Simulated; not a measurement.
# ZnPtC6N6, PBEsol: a self-consistent calculation at fixed positions

Program: an electronic-structure code (development build), plane waves with its own PAW datasets. The cell is strained, with displaced atoms. It was generated, and needn't be a real material.

## Input

Lengths are in Å, energies in eV and positions fractional. Keys for the starting density, mixing and convergence are left out.

```yaml
crystal:
  lattice:
    - [0.0012984, 5.4983379, 5.46649088]
    - [5.4862255, 0.07719205, 5.39059722]
    - [5.45124217, 5.38746091, 0.11217539]
  atoms:
    - { symbol: Zn, position: [0.49561539, 0.5034237, 0.5052526] }
    - { symbol: Pt, position: [0.991183, 0.00224482, 0.02608252] }
    - { symbol: C, position: [0.19389792, 0.19282437, 0.80406751] }
    - { symbol: C, position: [0.80407255, 0.81196294, 0.19373181] }
    - { symbol: C, position: [0.81260454, 0.17301476, 0.20549458] }
    - { symbol: C, position: [0.19087438, 0.82187624, 0.7995862] }
    - { symbol: C, position: [0.19651234, 0.79717774, 0.18999074] }
    - { symbol: C, position: [0.79694594, 0.20391732, 0.81051152] }
    - { symbol: "N", position: [0.28830098, 0.29806256, 0.70231681] }
    - { symbol: "N", position: [0.70127174, 0.70618484, 0.29427405] }
    - { symbol: "N", position: [0.70188, 0.31590384, 0.28380588] }
    - { symbol: "N", position: [0.28232688, 0.69935889, 0.7387483] }
    - { symbol: "N", position: [0.2726737, 0.70627652, 0.30696391] }
    - { symbol: "N", position: [0.70649173, 0.29579332, 0.70797684] }
kpoints:
  mp_grid: { grid: [3, 3, 3], shift: [0.0, 0.5, 0.0] }
magnetization:
  spin_polarized: false
scf:
  occupations: { method: fermi_dirac }
  lower_state_search: "off"
hamiltonian:
  pseudopotentials: { kind: paw }
  xc: pbesol
basis:
  ecutwfc: 420
```

## Result

- Free energy: -19405.3907 eV per cell, -1386.0993 eV per atom (its zero depends on the PAW datasets)
- Energy extrapolated to zero smearing: -19405.3907 eV per cell
- Valence electrons: 84
- k-points at the start of the run: 14
- Spin: not polarised

Electrons near each atom are the smooth valence density's integral over a sphere (radii in Å: Zn 1.40, Pt 1.40, C 1.06, N 1.02). The spheres may overlap, only waves up to 11 Å⁻¹ are summed, and the values aren't ionic charges.

| Atom | Electrons |
|---|---|
| Zn 1 | 11.03 |
| Pt 2 | 17.52 |
| C 3 | 4.95 |
| C 4 | 4.79 |
| C 5 | 4.46 |
| C 6 | 5.10 |
| C 7 | 5.11 |
| C 8 | 5.03 |
| N 9 | 5.53 |
| N 10 | 5.39 |
| N 11 | 5.10 |
| N 12 | 5.63 |
| N 13 | 5.58 |
| N 14 | 5.61 |

Long-wave Fourier components of the smooth valence density, as its integral over the cell times exp(-iG·r), in electrons:

| h k l | d, Å | Re | Im |
|---|---|---|---|
| 1 1 1 | 6.326 | 5.66 | -1.57 |
| 1 0 0 | 6.324 | 5.34 | 0.27 |
| 0 1 0 | 6.205 | 4.05 | 0.21 |
| 0 0 1 | 6.152 | 4.88 | -1.99 |
| 0 1 1 | 5.468 | 43.7 | -2.90 |
| 1 0 1 | 5.402 | 43.4 | -1.81 |
| 1 1 0 | 5.370 | 43.7 | 1.27 |
| 2 1 1 | 3.877 | 13.5 | -2.30 |
| 1 -1 0 | 3.855 | 14.0 | 0.68 |
| 1 2 1 | 3.845 | 14.8 | -1.41 |
| 1 1 2 | 3.831 | 12.8 | -2.53 |
| 1 0 -1 | 3.818 | 12.7 | 3.32 |
| 0 1 -1 | 3.744 | 13.4 | 2.34 |
| 1 2 2 | 3.299 | 3.16 | -3.68 |

This state isn't known to be the ground state.
